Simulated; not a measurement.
# I2Zn2Pb8H2, a composed functional: a self-consistent calculation at fixed positions

Program: an electronic-structure code (development build), plane waves with its own PAW datasets. The cell is a known structure type with other elements put in, then strained and with its atoms displaced. It was generated, and needn't be a real material.

## Input

Lengths are in Å, energies in eV and positions fractional. Keys for the starting density, mixing and convergence are left out.

```yaml
crystal:
  lattice:
    - [5.958361, -0.106829, 0.089059]
    - [3.107549, -7.190217, -0.027775]
    - [-0.117883, -0.081504, -8.393822]
  atoms:
    - { symbol: I, position: [0.764906, 0.394725, 0.640736] }
    - { symbol: I, position: [0.157207, 0.609958, 0.149982] }
    - { symbol: Zn, position: [0.466302, 0.010136, 0.889911] }
    - { symbol: Zn, position: [0.468678, 0.997434, 0.396485] }
    - { symbol: Pb, position: [0.694632, 0.113138, 0.638802] }
    - { symbol: Pb, position: [0.816195, 0.888204, 0.153603] }
    - { symbol: Pb, position: [0.042057, 0.311633, 0.430089] }
    - { symbol: Pb, position: [0.343197, 0.692609, 0.927902] }
    - { symbol: Pb, position: [0.58203, 0.311981, 0.432383] }
    - { symbol: Pb, position: [0.892533, 0.680979, 0.927814] }
    - { symbol: Pb, position: [0.205773, 0.177226, 0.145765] }
    - { symbol: Pb, position: [0.387585, 0.825403, 0.644377] }
    - { symbol: H, position: [0.040558, 0.33371, 0.144686] }
    - { symbol: H, position: [0.372417, 0.669008, 0.645102] }
kpoints:
  mp_grid: { grid: [4, 3, 2], shift: [0.5, 0.0, 0.5] }
magnetization:
  spin_polarized: false
scf:
  occupations: { method: fermi_dirac }
  lower_state_search: "off"
hamiltonian:
  pseudopotentials: { kind: paw }
  xc: { exchange: b88, correlation: lda }
basis:
  ecutwfc: 420
```

## Result

- Free energy: -118279.8356 eV per cell, -8448.5597 eV per atom (its zero depends on the PAW datasets)
- Energy extrapolated to zero smearing: -118279.7762 eV per cell
- Valence electrons: 172
- k-points at the start of the run: 12
- Spin: not polarised

Electrons near each atom are the smooth valence density's integral over a sphere (radii in Å: I 1.40, Zn 1.40, Pb 1.40, H 0.66). The spheres may overlap, only waves up to 11 Å⁻¹ are summed, and the values aren't ionic charges.

| Atom | Electrons |
|---|---|
| I 1 | 15.93 |
| I 2 | 15.95 |
| Zn 3 | 11.35 |
| Zn 4 | 11.45 |
| Pb 5 | 12.75 |
| Pb 6 | 12.64 |
| Pb 7 | 12.55 |
| Pb 8 | 12.49 |
| Pb 9 | 13.01 |
| Pb 10 | 12.75 |
| Pb 11 | 12.80 |
| Pb 12 | 12.77 |
| H 13 | 1.20 |
| H 14 | 1.11 |

Long-wave Fourier components of the smooth valence density, as its integral over the cell times exp(-iG·r), in electrons:

| h k l | d, Å | Re | Im |
|---|---|---|---|
| 0 0 1 | 8.390 | -2.24 | -0.48 |
| 0 1 0 | 7.132 | 8.60 | -0.44 |
| 1 1 0 | 5.567 | -13.5 | 0.83 |
| 0 1 1 | 5.490 | -9.33 | 43.3 |
| 1 0 0 | 5.425 | -12.5 | 0.13 |
| 0 1 -1 | 5.380 | 8.35 | 43.2 |
| 1 1 -1 | 4.681 | -35.8 | 2.29 |
| 1 0 -1 | 4.629 | 36.4 | -1.15 |
| 1 1 1 | 4.597 | 4.28 | 38.1 |
| 1 0 1 | 4.485 | -1.76 | -41.5 |
| 0 0 2 | 4.195 | 12.5 | -14.2 |
| 1 2 0 | 3.783 | -41.7 | 3.77 |
| 1 -1 0 | 3.651 | -42.3 | 0.79 |
| 0 1 2 | 3.649 | -5.52 | 2.40 |

This state isn't known to be the ground state.
